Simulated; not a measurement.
# V2P2, PBEsol: a self-consistent calculation at fixed positions

Program: an electronic-structure code (development build), plane waves with its own PAW datasets. The cell is strained, with displaced atoms. It was generated, and needn't be a real material.

## Input

Lengths are in Å, energies in eV and positions fractional. Keys for the starting density, mixing and convergence are left out.

```yaml
crystal:
  lattice:
    - [1.67579, 2.901653, -0.032254]
    - [-1.473742, 2.785, -0.05364]
    - [0.041831, -0.097, 6.350264]
  atoms:
    - { symbol: V, position: [0.043318, 0.994455, 0.989812], spin: 2, spin_axis: [1.0, 0.0, 0.0] }
    - { symbol: V, position: [0.004385, 0.968533, 0.504518], spin: 2, spin_axis: [1.0, 0.0, 0.0] }
    - { symbol: P, position: [0.336452, 0.327419, 0.250675] }
    - { symbol: P, position: [0.677613, 0.652272, 0.746042] }
kpoints:
  mp_grid: { grid: [6, 7, 3], shift: [0.5, 0.5, 0.0] }
magnetization:
  noncollinear: true
  spin_orbit: false
  spin_spiral: { q: [-0.308, 0.388, -0.293] }
scf:
  occupations: { method: fermi_dirac }
hamiltonian:
  pseudopotentials: { kind: paw }
  xc: pbesol
basis:
  ecutwfc: 420
```

## Result

- Free energy: -7253.8681 eV per cell, -1813.4670 eV per atom (its zero depends on the PAW datasets)
- Energy extrapolated to zero smearing: -7253.8205 eV per cell
- Valence electrons: 36
- k-points at the start of the run: 63
- Spin: spinor wavefunctions, with every site's spin moment under 0.01 μB

Electrons near each atom are the smooth valence density's integral over a sphere (radii in Å: V 1.40, P 1.39). The spheres may overlap, only waves up to 11 Å⁻¹ are summed, and the values aren't ionic charges.

| Atom | Electrons |
|---|---|
| V 1 | 12.45 |
| V 2 | 12.52 |
| P 3 | 4.81 |
| P 4 | 4.96 |

Long-wave Fourier components of the smooth valence density, as the integral over the cell of the density times exp(-iG·r), in electrons:

| h k l | d, Å | Re | Im |
|---|---|---|---|
| 0 0 1 | 6.348 | -0.14 | 1.08 |
| 0 0 2 | 3.174 | 13.2 | 0.54 |
| 1 0 0 | 2.838 | 14.2 | -2.31 |
| 1 1 0 | 2.837 | 14.1 | -0.57 |
| 0 1 0 | 2.668 | 13.6 | 1.68 |
| 1 1 -1 | 2.620 | -2.35 | -3.77 |
| 1 0 -1 | 2.593 | 1.71 | -2.59 |
| 1 0 1 | 2.589 | -2.24 | -1.07 |
| 1 1 1 | 2.560 | 1.97 | -2.26 |
| 0 1 -1 | 2.484 | 1.92 | -1.74 |
| 0 1 1 | 2.436 | -1.49 | -0.60 |
| 1 1 -2 | 2.148 | 12.3 | -0.83 |
| 1 0 -2 | 2.118 | 12.0 | -2.19 |
| 0 0 3 | 2.116 | -0.04 | 1.66 |

This state isn't known to be the ground state.
